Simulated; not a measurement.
# Ag2AsKO4, r2SCAN: a self-consistent calculation at fixed positions

Program: an electronic-structure code (development build), plane waves with its own PAW datasets. The cell is a slab in vacuum. It was generated, and needn't be a real material.

## Input

Lengths are in Å, energies in eV and positions fractional. Keys for the starting density, mixing and convergence are left out.

```yaml
crystal:
  lattice:
    - [5.490494, 0.0, 0.0]
    - [-2.629182, 4.885774, 0.0]
    - [0.0, 0.0, 20.48821499]
  atoms:
    - { symbol: Ag, position: [0.149764, 0.911232, 0.58512735] }
    - { symbol: Ag, position: [0.437486, 0.60693, 0.4761092] }
    - { symbol: As, position: [0.071399, 0.945295, 0.42089849] }
    - { symbol: K, position: [0.797225, 0.256454, 0.5355973] }
    - { symbol: O, position: [0.701014, 0.714717, 0.57479869] }
    - { symbol: O, position: [0.248279, 0.148688, 0.4880606] }
    - { symbol: O, position: [0.036981, 0.624514, 0.43000193] }
    - { symbol: O, position: [0.753232, 0.926996, 0.41487265] }
kpoints:
  mp_grid: { grid: [4, 4, 1], shift: [0.5, 0.0, 0.0] }
magnetization:
  spin_polarized: false
scf:
  occupations: { method: fermi_dirac }
  lower_state_search: "off"
hamiltonian:
  pseudopotentials: { kind: paw }
  xc: r2scan
efield:
  axis: 3
  dipole_correction: true
  amplitude: -0.254
basis:
  ecutwfc: 500
```

## Result

- Free energy: -23882.4073 eV per cell, -2985.3009 eV per atom (its zero depends on the PAW datasets)
- Energy extrapolated to zero smearing: -23882.3663 eV per cell
- Valence electrons: 86
- k-points at the start of the run: 8
- Spin: not polarised

Electrons near each atom are the smooth valence density's integral over a sphere (radii in Å: Ag 1.40, As 1.40, K 1.40, O 0.95). The spheres may overlap, only waves up to 11 Å⁻¹ are summed, and the values aren't ionic charges.

| Atom | Electrons |
|---|---|
| Ag 1 | 17.88 |
| Ag 2 | 17.88 |
| As 3 | 15.63 |
| K 4 | 7.83 |
| O 5 | 5.42 |
| O 6 | 5.70 |
| O 7 | 5.66 |
| O 8 | 5.68 |

Long-wave Fourier components of the smooth valence density, as its integral over the cell times exp(-iG·r), in electrons:

| h k l | d, Å | Re | Im |
|---|---|---|---|
| 0 0 1 | 20.488 | -78.2 | -1.67 |
| 0 0 2 | 10.244 | 57.4 | 3.54 |
| 0 0 3 | 6.829 | -29.9 | -5.65 |
| 0 0 4 | 5.122 | 3.52 | 7.75 |
| 0 1 0 | 4.886 | 15.3 | 23.1 |
| 1 0 0 | 4.835 | 11.5 | -13.5 |
| 0 1 1 | 4.753 | -11.3 | -18.5 |
| 0 1 -1 | 4.753 | -12.6 | -21.5 |
| 1 -1 0 | 4.738 | 18.6 | -9.57 |
| 1 0 1 | 4.706 | -7.47 | 11.4 |
| 1 0 -1 | 4.706 | -9.67 | 13.3 |
| 1 -1 1 | 4.616 | -10.4 | 3.88 |
| 1 -1 -1 | 4.616 | -23.2 | 10.0 |
| 0 1 2 | 4.410 | 1.15 | 8.90 |

This state isn't known to be the ground state.
